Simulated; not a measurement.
# Cs2Cu2Se6Cd2, PBE: a self-consistent calculation at fixed positions

Program: an electronic-structure code (development build), plane waves with its own PAW datasets. The cell is a crystal's, with a point defect. It was generated, and needn't be a real material.

## Input

Lengths are in Å, energies in eV and positions fractional. Keys for the starting density, mixing and convergence are left out.

```yaml
crystal:
  lattice:
    - [4.157284, 0.087979, -0.188473]
    - [1.914467, -7.625154, -0.099118]
    - [0.491965, -0.006828, -10.438457]
  atoms:
    - { symbol: Cs, position: [0.74363, 0.521506, 0.750616] }
    - { symbol: Cs, position: [0.281243, 0.468757, 0.252137] }
    - { symbol: Cu, position: [0.995074, 0.983027, 0.996665] }
    - { symbol: Cu, position: [0.015836, 0.002729, 0.4892] }
    - { symbol: Se, position: [0.479355, 0.076362, 0.753245] }
    - { symbol: Cd, position: [0.574745, 0.912408, 0.251238] }
    - { symbol: Se, position: [0.369544, 0.226632, 0.953837] }
    - { symbol: Se, position: [0.628963, 0.767589, 0.457178] }
    - { symbol: Se, position: [0.597943, 0.761614, 0.050948] }
    - { symbol: Se, position: [0.401612, 0.246111, 0.547501] }
    - { symbol: Se, position: [0.068824, 0.881031, 0.753733] }
    - { symbol: Cd, position: [0.928747, 0.108507, 0.256066] }
kpoints:
  mp_grid: { grid: [5, 3, 2], shift: [0.5, 0.5, 0.5] }
magnetization:
  spin_polarized: false
scf:
  occupations: { method: fermi_dirac }
  lower_state_search: "off"
hamiltonian:
  pseudopotentials: { kind: paw }
  xc: pbe
total_charge: -2
basis:
  ecutwfc: 420
```

## Result

- Free energy: -73898.6175 eV per cell, -6158.2181 eV per atom (its zero depends on the PAW datasets)
- Energy extrapolated to zero smearing: -73898.5538 eV per cell
- Valence electrons: 194
- k-points at the start of the run: 15
- Spin: not polarised

Electrons near each atom are the smooth valence density's integral over a sphere (radii in Å: Cs 1.40, Cu 1.40, Se 1.40, Cd 1.40). The spheres may overlap, only waves up to 11 Å⁻¹ are summed, and the values aren't ionic charges.

| Atom | Electrons |
|---|---|
| Cs 1 | 6.76 |
| Cs 2 | 6.75 |
| Cu 3 | 18.27 |
| Cu 4 | 18.23 |
| Se 5 | 15.06 |
| Cd 6 | 19.20 |
| Se 7 | 15.05 |
| Se 8 | 15.11 |
| Se 9 | 15.13 |
| Se 10 | 14.99 |
| Se 11 | 15.08 |
| Cd 12 | 19.00 |

Long-wave Fourier components of the smooth valence density, as its integral over the cell times exp(-iG·r), in electrons:

| h k l | d, Å | Re | Im |
|---|---|---|---|
| 0 0 1 | 10.405 | -0.46 | -8.52 |
| 0 1 0 | 7.664 | 81.5 | 2.59 |
| 0 1 1 | 6.183 | 10.4 | -4.29 |
| 0 1 -1 | 6.158 | -8.33 | 9.57 |
| 0 0 2 | 5.203 | 6.84 | 4.66 |
| 0 1 2 | 4.313 | 0.45 | 6.54 |
| 0 1 -2 | 4.296 | -2.23 | -5.24 |
| 1 0 0 | 4.041 | -7.94 | 5.95 |
| 1 1 0 | 3.955 | -4.69 | 3.51 |
| 1 0 1 | 3.886 | 20.9 | -2.93 |
| 0 2 0 | 3.832 | 8.89 | 4.51 |
| 1 1 1 | 3.812 | -15.3 | -0.74 |
| 1 0 -1 | 3.659 | -21.0 | -1.00 |
| 0 2 1 | 3.601 | 1.24 | -2.02 |

This state isn't known to be the ground state.
